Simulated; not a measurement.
# Li4O8Cd2, a composed functional: a self-consistent calculation at fixed positions

Program: an electronic-structure code (development build), plane waves with its own PAW datasets. The cell is a known structure type with other elements put in, then strained and with its atoms displaced. It was generated, and needn't be a real material.

## Input

Lengths are in Å, energies in eV and positions fractional. Keys for the starting density, mixing and convergence are left out.

```yaml
crystal:
  lattice:
    - [5.156297, 3.058962, -0.134905]
    - [5.207395, -3.142787, -0.078658]
    - [0.161429, 0.046806, -4.958822]
  atoms:
    - { symbol: Li, position: [0.192992, 0.454301, 0.808973] }
    - { symbol: Li, position: [0.540646, 0.807627, 0.693046] }
    - { symbol: Li, position: [0.808454, 0.530187, 0.191893] }
    - { symbol: Li, position: [0.465811, 0.18599, 0.298417] }
    - { symbol: O, position: [0.47248, 0.247365, 0.620414] }
    - { symbol: O, position: [0.757332, 0.517488, 0.875961] }
    - { symbol: O, position: [0.508897, 0.767793, 0.380324] }
    - { symbol: O, position: [0.24177, 0.479202, 0.114647] }
    - { symbol: O, position: [0.039418, 0.190825, 0.428855] }
    - { symbol: O, position: [0.805865, 0.970186, 0.063442] }
    - { symbol: O, position: [0.970027, 0.800961, 0.565408] }
    - { symbol: O, position: [0.189532, 0.030109, 0.927464] }
    - { symbol: Cd, position: [0.826952, 0.169337, 0.752233] }
    - { symbol: Cd, position: [0.163185, 0.831074, 0.25322] }
kpoints:
  mp_grid: { grid: [4, 4, 4], shift: [0.0, 0.0, 0.5] }
magnetization:
  spin_polarized: false
scf:
  occupations: { method: fermi_dirac }
  lower_state_search: "off"
hamiltonian:
  pseudopotentials: { kind: paw }
  xc: { exchange: r2scan, correlation: pbesol }
basis:
  ecutwfc: 500
```

## Result

- Free energy: -21919.3339 eV per cell, -1565.6667 eV per atom (its zero depends on the PAW datasets)
- Energy extrapolated to zero smearing: -21919.1433 eV per cell
- Valence electrons: 100
- k-points at the start of the run: 32
- Spin: not polarised

Electrons near each atom are the smooth valence density's integral over a sphere (radii in Å: Li 1.40, O 0.95, Cd 1.40). The spheres may overlap, only waves up to 11 Å⁻¹ are summed, and the values aren't ionic charges.

| Atom | Electrons |
|---|---|
| Li 1 | 4.59 |
| Li 2 | 4.27 |
| Li 3 | 4.13 |
| Li 4 | 4.06 |
| O 5 | 5.56 |
| O 6 | 5.57 |
| O 7 | 5.57 |
| O 8 | 5.56 |
| O 9 | 5.48 |
| O 10 | 5.52 |
| O 11 | 5.52 |
| O 12 | 5.49 |
| Cd 13 | 19.24 |
| Cd 14 | 19.29 |

Long-wave Fourier components of the smooth valence density, as its integral over the cell times exp(-iG·r), in electrons:

| h k l | d, Å | Re | Im |
|---|---|---|---|
| 0 1 0 | 5.359 | 18.0 | -0.28 |
| 1 0 0 | 5.279 | 18.0 | -0.31 |
| 1 1 0 | 5.175 | 28.0 | 0.87 |
| 0 0 1 | 4.954 | 0.09 | 0.34 |
| 1 0 1 | 3.693 | -22.4 | 0.29 |
| 1 1 1 | 3.678 | 0.47 | 0.31 |
| 0 1 1 | 3.658 | 22.1 | -1.39 |
| 0 1 -1 | 3.618 | -30.0 | -0.32 |
| 1 0 -1 | 3.537 | 29.6 | 1.70 |
| 1 1 -1 | 3.487 | 0.21 | 0.34 |
| 1 -1 0 | 3.100 | -4.44 | -0.53 |
| 1 2 0 | 3.037 | 21.1 | 0.25 |
| 2 1 0 | 2.993 | 21.2 | 1.00 |
| 0 2 0 | 2.680 | -11.1 | 0.83 |

This state isn't known to be the ground state.
